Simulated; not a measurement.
# SnLi8O6, a composed functional: a self-consistent calculation at fixed positions

Program: an electronic-structure code (development build), plane waves with its own PAW datasets. The cell is strained, with displaced atoms. It was generated, and needn't be a real material.

## Input

Lengths are in Å, energies in eV and positions fractional. Keys for the starting density, mixing and convergence are left out.

```yaml
crystal:
  lattice:
    - [2.511679, 4.558852, -0.015256]
    - [-2.820065, 4.736899, 0.080571]
    - [0.013546, -3.063462, 5.18719]
  atoms:
    - { symbol: Sn, position: [0.998919, 0.038474, 0.03365] }
    - { symbol: Li, position: [0.439181, 0.090294, 0.274633] }
    - { symbol: Li, position: [0.806004, 0.420904, 0.323131] }
    - { symbol: Li, position: [0.124348, 0.752625, 0.32098] }
    - { symbol: Li, position: [0.582988, 0.893104, 0.700633] }
    - { symbol: Li, position: [0.184597, 0.559684, 0.639783] }
    - { symbol: Li, position: [0.861386, 0.241251, 0.691361] }
    - { symbol: Li, position: [0.334904, 0.35275, 0.967877] }
    - { symbol: Li, position: [0.656466, 0.660464, 0.987641] }
    - { symbol: O, position: [0.361608, 0.769571, 0.198158] }
    - { symbol: O, position: [0.039956, 0.428911, 0.218538] }
    - { symbol: O, position: [0.775432, 0.091972, 0.236528] }
    - { symbol: O, position: [0.546488, 0.222531, 0.751786] }
    - { symbol: O, position: [0.932112, 0.588808, 0.718178] }
    - { symbol: O, position: [0.234079, 0.907975, 0.761399] }
kpoints:
  mp_grid: { grid: [4, 4, 4], shift: [0.0, 0.0, 0.0] }
magnetization:
  spin_polarized: false
scf:
  occupations: { method: gaussian, width: 0.1425 }
  lower_state_search: "off"
hamiltonian:
  pseudopotentials: { kind: paw }
  xc: { exchange: pbe, correlation: lyp }
basis:
  ecutwfc: 420
```

## Result

- Free energy: -11076.5490 eV per cell, -738.4366 eV per atom (its zero depends on the PAW datasets)
- Energy extrapolated to zero smearing: -11076.5490 eV per cell
- Valence electrons: 74
- k-points at the start of the run: 36
- Spin: not polarised

Electrons near each atom are the smooth valence density's integral over a sphere (radii in Å: Sn 1.40, Li 1.40, O 0.95). The spheres may overlap, only waves up to 11 Å⁻¹ are summed, and the values aren't ionic charges.

| Atom | Electrons |
|---|---|
| Sn 1 | 13.25 |
| Li 2 | 4.16 |
| Li 3 | 5.28 |
| Li 4 | 4.42 |
| Li 5 | 5.12 |
| Li 6 | 5.49 |
| Li 7 | 3.77 |
| Li 8 | 3.77 |
| Li 9 | 3.26 |
| O 10 | 5.85 |
| O 11 | 5.81 |
| O 12 | 5.84 |
| O 13 | 5.76 |
| O 14 | 5.77 |
| O 15 | 5.71 |

Long-wave Fourier components of the smooth valence density, as the integral over the cell of the density times exp(-iG·r), in electrons:

| h k l | d, Å | Re | Im |
|---|---|---|---|
| 0 0 1 | 5.206 | 12.7 | -1.45 |
| 0 1 0 | 4.595 | 8.53 | -1.84 |
| 1 1 -1 | 4.433 | 13.3 | 1.18 |
| 1 0 0 | 4.288 | 11.4 | -1.24 |
| 1 1 0 | 4.010 | 7.67 | -1.12 |
| 0 1 -1 | 3.995 | 9.88 | -0.30 |
| 1 0 -1 | 3.932 | 4.52 | 2.97 |
| 0 1 1 | 3.073 | 6.81 | -3.18 |
| 1 1 -2 | 2.970 | 7.36 | -1.34 |
| 1 0 1 | 2.913 | 4.25 | -5.38 |
| 1 2 -1 | 2.755 | -2.71 | -1.75 |
| 1 -1 0 | 2.660 | -10.9 | 0.11 |
| 1 1 1 | 2.606 | 3.55 | -7.41 |
| 0 0 2 | 2.603 | -20.5 | -8.38 |

This state isn't known to be the ground state.
